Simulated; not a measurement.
# O10Sr2CsTa3, a composed functional: a self-consistent calculation at fixed positions

Program: an electronic-structure code (development build), plane waves with its own PAW datasets. The cell matches entry 1526809 of the Crystallography Open Database, at 1.000 times its volume per atom.

## Input

Lengths are in Å, energies in eV and positions fractional. Keys for the starting density, mixing and convergence are left out.

```yaml
crystal:
  lattice:
    - [3.899, 0.0, 0.0]
    - [0.0, 3.899, 0.0]
    - [0.0, 0.0, 15.5359]
  atoms:
    - { symbol: O, position: [0.0, 0.5, 0.257] }
    - { symbol: O, position: [0.5, 0.0, 0.257] }
    - { symbol: O, position: [0.0, 0.5, 0.743] }
    - { symbol: O, position: [0.5, 0.0, 0.743] }
    - { symbol: Sr, position: [0.5, 0.5, 0.1442] }
    - { symbol: Sr, position: [0.5, 0.5, 0.8558] }
    - { symbol: O, position: [0.0, 0.0, 0.396] }
    - { symbol: O, position: [0.0, 0.0, 0.604] }
    - { symbol: Cs, position: [0.5, 0.5, 0.5] }
    - { symbol: Ta, position: [0.0, 0.0, 0.2832] }
    - { symbol: Ta, position: [0.0, 0.0, 0.7168] }
    - { symbol: O, position: [0.0, 0.0, 0.128] }
    - { symbol: O, position: [0.0, 0.0, 0.872] }
    - { symbol: O, position: [0.0, 0.5, 0.0] }
    - { symbol: O, position: [0.5, 0.0, 0.0] }
    - { symbol: Ta, position: [0.0, 0.0, 0.0] }
kpoints:
  mp_grid: { grid: [5, 5, 2], shift: [0.0, 0.0, 0.5] }
magnetization:
  spin_polarized: false
scf:
  occupations: { method: cold, width: 0.2814 }
  lower_state_search: "off"
hamiltonian:
  pseudopotentials: { kind: paw }
  xc: { exchange: b88, correlation: pbe }
total_charge: -1
basis:
  ecutwfc: 420
```

## Result

- Free energy: -48410.7100 eV per cell, -3025.6694 eV per atom (its zero depends on the PAW datasets)
- Energy extrapolated to zero smearing: -48410.6957 eV per cell
- Valence electrons: 129
- k-points at the start of the run: 6
- Spin: not polarised

Electrons near each atom are the smooth valence density's integral over a sphere (radii in Å: O 0.95, Sr 1.40, Cs 1.40, Ta 1.40). The spheres may overlap, only waves up to 11 Å⁻¹ are summed, and the values aren't ionic charges.

| Atom | Electrons |
|---|---|
| O 1 | 5.82 |
| O 2 | 5.82 |
| O 3 | 5.82 |
| O 4 | 5.82 |
| Sr 5 | 8.09 |
| Sr 6 | 8.09 |
| O 7 | 5.80 |
| O 8 | 5.80 |
| Cs 9 | 6.73 |
| Ta 10 | 12.29 |
| Ta 11 | 12.29 |
| O 12 | 5.74 |
| O 13 | 5.74 |
| O 14 | 5.86 |
| O 15 | 5.86 |
| Ta 16 | 12.28 |

Long-wave Fourier components of the smooth valence density, as its integral over the cell times exp(-iG·r), in electrons:

| h k l | d, Å | Re | Im |
|---|---|---|---|
| 0 0 1 | 15.536 | 20.3 | 0.00 |
| 0 0 2 | 7.768 | -15.1 | 0.00 |
| 0 0 3 | 5.179 | 12.0 | 0.00 |
| 0 1 0 | 3.899 | 29.0 | 0.00 |
| 1 0 0 | 3.899 | 29.0 | 0.00 |
| 0 0 4 | 3.884 | 24.5 | 0.00 |
| 0 1 1 | 3.782 | 0.79 | 0.00 |
| 0 1 -1 | 3.782 | 0.79 | 0.00 |
| 1 0 1 | 3.782 | 0.79 | 0.00 |
| 1 0 -1 | 3.782 | 0.79 | 0.00 |
| 0 1 2 | 3.485 | -5.21 | 0.00 |
| 0 1 -2 | 3.485 | -5.21 | 0.00 |
| 1 0 2 | 3.485 | -5.21 | 0.00 |
| 1 0 -2 | 3.485 | -5.21 | 0.00 |

This state isn't known to be the ground state.
